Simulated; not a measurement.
# Mg4La3, a composed functional: a self-consistent calculation at fixed positions

Program: an electronic-structure code (development build), plane waves with its own PAW datasets. The cell is a crystal's, with a point defect. It was generated, and needn't be a real material.

## Input

Lengths are in Å, energies in eV and positions fractional. Keys for the starting density, mixing and convergence are left out.

```yaml
crystal:
  lattice:
    - [3.764035, 4.241314, -3.722064]
    - [-3.628271, 4.05819, 3.674704]
    - [3.935329, 0.044202, 3.93756]
  atoms:
    - { symbol: Mg, position: [0.004536, 0.991384, 0.02669] }
    - { symbol: Mg, position: [0.498791, 0.496511, 0.990498] }
    - { symbol: Mg, position: [0.744634, 0.250747, 0.521587] }
    - { symbol: Mg, position: [0.242164, 0.749213, 0.49292] }
    - { symbol: La, position: [0.248105, 0.240386, 0.490151] }
    - { symbol: La, position: [0.761671, 0.784126, 0.515694] }
    - { symbol: La, position: [0.991403, 0.480387, 0.984371] }
kpoints:
  mp_grid: { grid: [3, 3, 3], shift: [0.5, 0.5, 0.5] }
magnetization:
  spin_polarized: false
scf:
  occupations: { method: cold, width: 0.0469 }
  lower_state_search: "off"
hamiltonian:
  pseudopotentials: { kind: paw }
  xc:
    exchange: { pbe: { weight: 1.0, kappa: 1.112, mu: 0.1586 } }
    correlation: pbesol
basis:
  ecutwfc: 420
```

## Result

- Free energy: -26275.7339 eV per cell, -3753.6763 eV per atom (its zero depends on the PAW datasets)
- Energy extrapolated to zero smearing: -26275.7333 eV per cell
- Valence electrons: 73
- k-points at the start of the run: 14
- Spin: not polarised

Electrons near each atom are the smooth valence density's integral over a sphere (radii in Å: Mg 1.40, La 1.40). The spheres may overlap, only waves up to 11 Å⁻¹ are summed, and the values aren't ionic charges.

| Atom | Electrons |
|---|---|
| Mg 1 | 8.89 |
| Mg 2 | 8.81 |
| Mg 3 | 8.89 |
| Mg 4 | 8.87 |
| La 5 | 8.20 |
| La 6 | 8.20 |
| La 7 | 8.21 |

Long-wave Fourier components of the smooth valence density, as its integral over the cell times exp(-iG·r), in electrons:

| h k l | d, Å | Re | Im |
|---|---|---|---|
| 1 0 0 | 6.605 | 9.53 | 0.13 |
| 0 1 0 | 6.396 | -6.17 | -0.95 |
| 0 0 1 | 5.566 | -7.88 | 0.92 |
| 1 -1 0 | 5.227 | 7.43 | -0.33 |
| 1 0 1 | 4.281 | 2.88 | -1.10 |
| 1 0 -1 | 4.232 | 7.87 | 1.38 |
| 0 1 1 | 4.225 | -7.17 | -2.79 |
| 0 1 -1 | 4.173 | -8.33 | 1.94 |
| 1 1 0 | 4.148 | 14.1 | 1.32 |
| 1 -1 -1 | 3.812 | 14.6 | 1.67 |
| 1 -1 1 | 3.808 | 14.2 | -2.14 |
| 1 1 1 | 3.351 | 4.25 | -2.75 |
| 2 0 0 | 3.303 | -4.31 | -0.45 |
| 1 1 -1 | 3.301 | 4.25 | -1.29 |

This state isn't known to be the ground state.
